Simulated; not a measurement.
# Pt2Sn4, a composed functional: a self-consistent calculation at fixed positions

Program: an electronic-structure code (development build), plane waves with its own PAW datasets. The cell is strained, with displaced atoms. It was generated, and needn't be a real material.

## Input

Lengths are in Å, energies in eV and positions fractional. Keys for the starting density, mixing and convergence are left out.

```yaml
crystal:
  lattice:
    - [-6.597154, 3.260513, 3.262171]
    - [3.322269, 0.033848, 3.275707]
    - [3.334261, 3.310026, 0.021856]
  atoms:
    - { symbol: Pt, position: [0.990592, 0.026526, 0.016448] }
    - { symbol: Pt, position: [0.496338, 0.50045, 0.496563] }
    - { symbol: Sn, position: [0.117377, 0.396543, 0.352894] }
    - { symbol: Sn, position: [0.618255, 0.891517, 0.866649] }
    - { symbol: Sn, position: [0.366764, 0.166422, 0.082427] }
    - { symbol: Sn, position: [0.873336, 0.624472, 0.642644] }
kpoints:
  mp_grid: { grid: [3, 5, 5], shift: [0.5, 0.5, 0.0] }
magnetization:
  spin_polarized: false
scf:
  occupations: { method: fermi_dirac }
  lower_state_search: "off"
hamiltonian:
  pseudopotentials: { kind: paw }
  xc: { exchange: r2scan, correlation: pbe }
basis:
  ecutwfc: 500
```

## Result

- Free energy: -49225.0182 eV per cell, -8204.1697 eV per atom (its zero depends on the PAW datasets)
- Energy extrapolated to zero smearing: -49224.9881 eV per cell
- Valence electrons: 92
- k-points at the start of the run: 38
- Spin: not polarised

Electrons near each atom are the smooth valence density's integral over a sphere (radii in Å: Pt 1.40, Sn 1.40). The spheres may overlap, only waves up to 11 Å⁻¹ are summed, and the values aren't ionic charges.

| Atom | Electrons |
|---|---|
| Pt 1 | 17.08 |
| Pt 2 | 17.05 |
| Sn 3 | 12.19 |
| Sn 4 | 12.18 |
| Sn 5 | 12.18 |
| Sn 6 | 12.20 |

Long-wave Fourier components of the smooth valence density, as its integral over the cell times exp(-iG·r), in electrons:

| h k l | d, Å | Re | Im |
|---|---|---|---|
| 1 0 0 | 7.572 | 0.40 | 0.30 |
| 1 -1 -1 | 4.011 | -1.57 | 4.08 |
| 0 0 1 | 3.970 | 2.99 | 0.61 |
| 0 1 0 | 3.940 | -2.42 | -3.53 |
| 0 1 1 | 3.831 | 25.3 | -3.24 |
| 1 0 -1 | 3.797 | 26.1 | 2.42 |
| 2 0 0 | 3.786 | 26.6 | 2.17 |
| 1 -1 0 | 3.779 | 25.7 | 3.46 |
| 2 -1 -1 | 3.313 | -12.1 | 0.83 |
| 1 0 1 | 3.289 | -10.8 | -4.31 |
| 1 1 0 | 3.267 | -11.2 | 1.95 |
| 1 1 1 | 3.029 | -1.51 | -3.35 |
| 2 0 -1 | 3.013 | 1.91 | 3.37 |
| 2 -1 0 | 3.008 | -2.30 | 0.46 |

This state isn't known to be the ground state.
